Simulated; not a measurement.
# SrTiO3, a composed functional: a self-consistent calculation at fixed positions

Program: an electronic-structure code (development build), plane waves with its own PAW datasets. The cell is strained, with displaced atoms. It was generated, and needn't be a real material.

## Input

Lengths are in Å, energies in eV and positions fractional. Keys for the starting density, mixing and convergence are left out.

```yaml
crystal:
  lattice:
    - [3.994258, -0.00598, -0.010284]
    - [-0.00598, 4.015179, -0.001956]
    - [-0.010284, -0.001956, 3.986218]
  atoms:
    - { symbol: Sr, position: [0.954836, 0.994784, 0.978725] }
    - { symbol: Ti, position: [0.489239, 0.487522, 0.508436], spin: 1.0 }
    - { symbol: O, position: [0.988417, 0.475988, 0.494085] }
    - { symbol: O, position: [0.481166, 0.994894, 0.503486] }
    - { symbol: O, position: [0.526528, 0.532412, 0.041218] }
kpoints:
  mp_grid: { grid: [3, 3, 3], shift: [0, 0, 0] }
magnetization:
  spin_polarized: true
scf:
  occupations: { method: fermi_dirac }
hamiltonian:
  pseudopotentials: { kind: paw }
  xc:
    exchange: hjs_pbesol
    correlation: pbesol
    exx: { coeff: 0.177, omega: 0.227 }
basis:
  ecutwfc: 420
```

## Result

The hybrid ran on the mesh above. Its free energy and density were then corrected to a 5×5×5 mesh, by adding the change that a PBEsol run showed between the two meshes.

- Free energy: -7677.7073 eV per cell, -1535.5415 eV per atom (its zero depends on the PAW datasets)
- Valence electrons: 40
- k-points at the start of the run: 14
- Spin: collinear, with every site's spin moment under 0.01 μB

Electrons near each atom are the smooth valence density's integral over a sphere (radii in Å: Sr 1.40, Ti 1.40, O 0.95). The spheres may overlap, only waves up to 11 Å⁻¹ are summed, and the values aren't ionic charges.

| Atom | Electrons |
|---|---|
| Sr 1 | 8.02 |
| Ti 2 | 11.68 |
| O 3 | 5.70 |
| O 4 | 5.70 |
| O 5 | 5.72 |

Long-wave Fourier components of the smooth valence density, as its integral over the cell times exp(-iG·r), in electrons:

| h k l | d, Å | Re | Im |
|---|---|---|---|
| 0 1 0 | 4.015 | -7.43 | -0.03 |
| 1 0 0 | 3.994 | -7.74 | 1.79 |
| 0 0 1 | 3.986 | -7.84 | -0.16 |
| 1 -1 0 | 2.836 | 6.61 | 1.13 |
| 0 1 -1 | 2.830 | 6.60 | 0.46 |
| 1 0 -1 | 2.829 | 6.58 | 1.50 |
| 1 1 0 | 2.828 | 6.27 | -0.87 |
| 0 1 1 | 2.827 | 7.02 | 3.64 |
| 1 0 1 | 2.814 | 6.69 | 3.60 |
| 1 -1 -1 | 2.314 | 8.23 | 1.19 |
| 1 1 -1 | 2.311 | 8.35 | 0.37 |
| 1 -1 1 | 2.308 | 8.10 | 0.81 |
| 1 1 1 | 2.301 | 7.26 | 0.07 |
| 0 2 0 | 2.008 | 15.7 | 0.78 |

This state isn't known to be the ground state.
